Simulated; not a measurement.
# Ca2Zn2Os2, PBE: a self-consistent calculation at fixed positions

Program: an electronic-structure code (development build), plane waves with its own PAW datasets. The cell is a known structure type with other elements put in, then strained and with its atoms displaced. It was generated, and needn't be a real material.

## Input

Lengths are in Å, energies in eV and positions fractional. Keys for the starting density, mixing and convergence are left out.

```yaml
crystal:
  lattice:
    - [4.307648, -0.086127, -0.005919]
    - [-2.228412, 3.753792, -0.015618]
    - [-0.0097, -0.035153, 7.090563]
  atoms:
    - { symbol: Ca, position: [0.983981, 0.986992, 0.248706] }
    - { symbol: Ca, position: [0.987456, 0.001542, 0.737765] }
    - { symbol: Zn, position: [0.311003, 0.647704, 0.042325] }
    - { symbol: Zn, position: [0.666111, 0.332945, 0.551516] }
    - { symbol: Os, position: [0.322977, 0.636725, 0.462204] }
    - { symbol: Os, position: [0.660795, 0.34448, 0.965477] }
kpoints:
  mp_grid: { grid: [5, 5, 3], shift: [0.5, 0.5, 0.5] }
magnetization:
  spin_polarized: false
scf:
  occupations: { method: cold, width: 0.0552 }
  lower_state_search: "off"
hamiltonian:
  pseudopotentials: { kind: paw }
  xc: pbe
basis:
  ecutwfc: 420
```

## Result

- Free energy: -33037.6274 eV per cell, -5506.2712 eV per atom (its zero depends on the PAW datasets)
- Energy extrapolated to zero smearing: -33037.6295 eV per cell
- Valence electrons: 76
- k-points at the start of the run: 38
- Spin: not polarised

Electrons near each atom are the smooth valence density's integral over a sphere (radii in Å: Ca 1.40, Zn 1.40, Os 1.40). The spheres may overlap, only waves up to 11 Å⁻¹ are summed, and the values aren't ionic charges.

| Atom | Electrons |
|---|---|
| Ca 1 | 8.66 |
| Ca 2 | 8.67 |
| Zn 3 | 11.60 |
| Zn 4 | 11.59 |
| Os 5 | 14.79 |
| Os 6 | 14.77 |

Long-wave Fourier components of the smooth valence density, as its integral over the cell times exp(-iG·r), in electrons:

| h k l | d, Å | Re | Im |
|---|---|---|---|
| 0 0 1 | 7.090 | -0.35 | 0.30 |
| 1 -1 0 | 3.790 | -5.06 | 0.70 |
| 0 1 0 | 3.708 | -10.4 | -0.94 |
| 1 0 0 | 3.660 | -5.69 | 0.05 |
| 0 0 2 | 3.545 | 21.5 | -2.02 |
| 1 -1 1 | 3.346 | 7.39 | -3.62 |
| 1 -1 -1 | 3.339 | -9.05 | -3.20 |
| 0 1 -1 | 3.300 | -8.88 | -1.58 |
| 0 1 1 | 3.273 | 7.89 | -0.87 |
| 1 0 -1 | 3.262 | 8.06 | 2.29 |
| 1 0 1 | 3.242 | -8.53 | 0.94 |
| 1 -1 2 | 2.592 | -22.6 | 0.59 |
| 1 -1 -2 | 2.586 | -20.8 | -1.06 |
| 0 1 -2 | 2.575 | -24.1 | -0.67 |

This state isn't known to be the ground state.
